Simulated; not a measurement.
# Tl3Lu, a composed functional: a self-consistent calculation at fixed positions

Program: an electronic-structure code (development build), plane waves with its own PAW datasets. The cell matches entry 1538927 of the Crystallography Open Database, at 1.041 times its volume per atom.

## Input

Lengths are in Å, energies in eV and positions fractional. Keys for the starting density, mixing and convergence are left out.

```yaml
crystal:
  lattice:
    - [4.715253, 0.0, 0.0]
    - [0.0, 4.715253, 0.0]
    - [0.0, 0.0, 4.715253]
  atoms:
    - { symbol: Tl, position: [0.0, 0.5, 0.5] }
    - { symbol: Tl, position: [0.5, 0.0, 0.5] }
    - { symbol: Tl, position: [0.5, 0.5, 0.0] }
    - { symbol: Lu, position: [0.0, 0.0, 0.0] }
kpoints:
  mp_grid: { grid: [2, 2, 2], shift: [0, 0, 0] }
magnetization:
  spin_polarized: false
scf:
  occupations: { method: fermi_dirac }
hamiltonian:
  pseudopotentials: { kind: paw }
  xc:
    exchange: pbe
    correlation: pbe
    exx: { coeff: 0.279, omega: 0.282 }
basis:
  ecutwfc: 420
```

## Result

The hybrid ran on the mesh above. Its free energy and density were then corrected to a 4×4×4 mesh, by adding the change that a PBE run showed between the two meshes.

- Free energy: -49077.1477 eV per cell, -12269.2869 eV per atom (its zero depends on the PAW datasets)
- Valence electrons: 64
- k-points at the start of the run: 4
- Spin: not polarised

Electrons near each atom are the smooth valence density's integral over a sphere (radii in Å: Tl 1.40, Lu 1.40). The spheres may overlap, only waves up to 11 Å⁻¹ are summed, and the values aren't ionic charges.

| Atom | Electrons |
|---|---|
| Tl 1 | 11.35 |
| Tl 2 | 11.35 |
| Tl 3 | 11.35 |
| Lu 4 | 22.72 |

Long-wave Fourier components of the smooth valence density, as its integral over the cell times exp(-iG·r), in electrons:

| h k l | d, Å | Re | Im |
|---|---|---|---|
| 0 0 1 | 4.715 | 11.0 | 0.00 |
| 0 1 0 | 4.715 | 11.0 | 0.00 |
| 1 0 0 | 4.715 | 11.0 | 0.00 |
| 0 1 1 | 3.334 | 10.3 | 0.00 |
| 0 1 -1 | 3.334 | 10.3 | 0.00 |
| 1 0 1 | 3.334 | 10.3 | 0.00 |
| 1 0 -1 | 3.334 | 10.3 | 0.00 |
| 1 1 0 | 3.334 | 10.3 | 0.00 |
| 1 -1 0 | 3.334 | 10.3 | 0.00 |
| 1 1 1 | 2.722 | 34.6 | 0.00 |
| 1 1 -1 | 2.722 | 34.6 | 0.00 |
| 1 -1 1 | 2.722 | 34.6 | 0.00 |
| 1 -1 -1 | 2.722 | 34.6 | 0.00 |
| 0 0 2 | 2.358 | 29.7 | 0.00 |

This state isn't known to be the ground state.
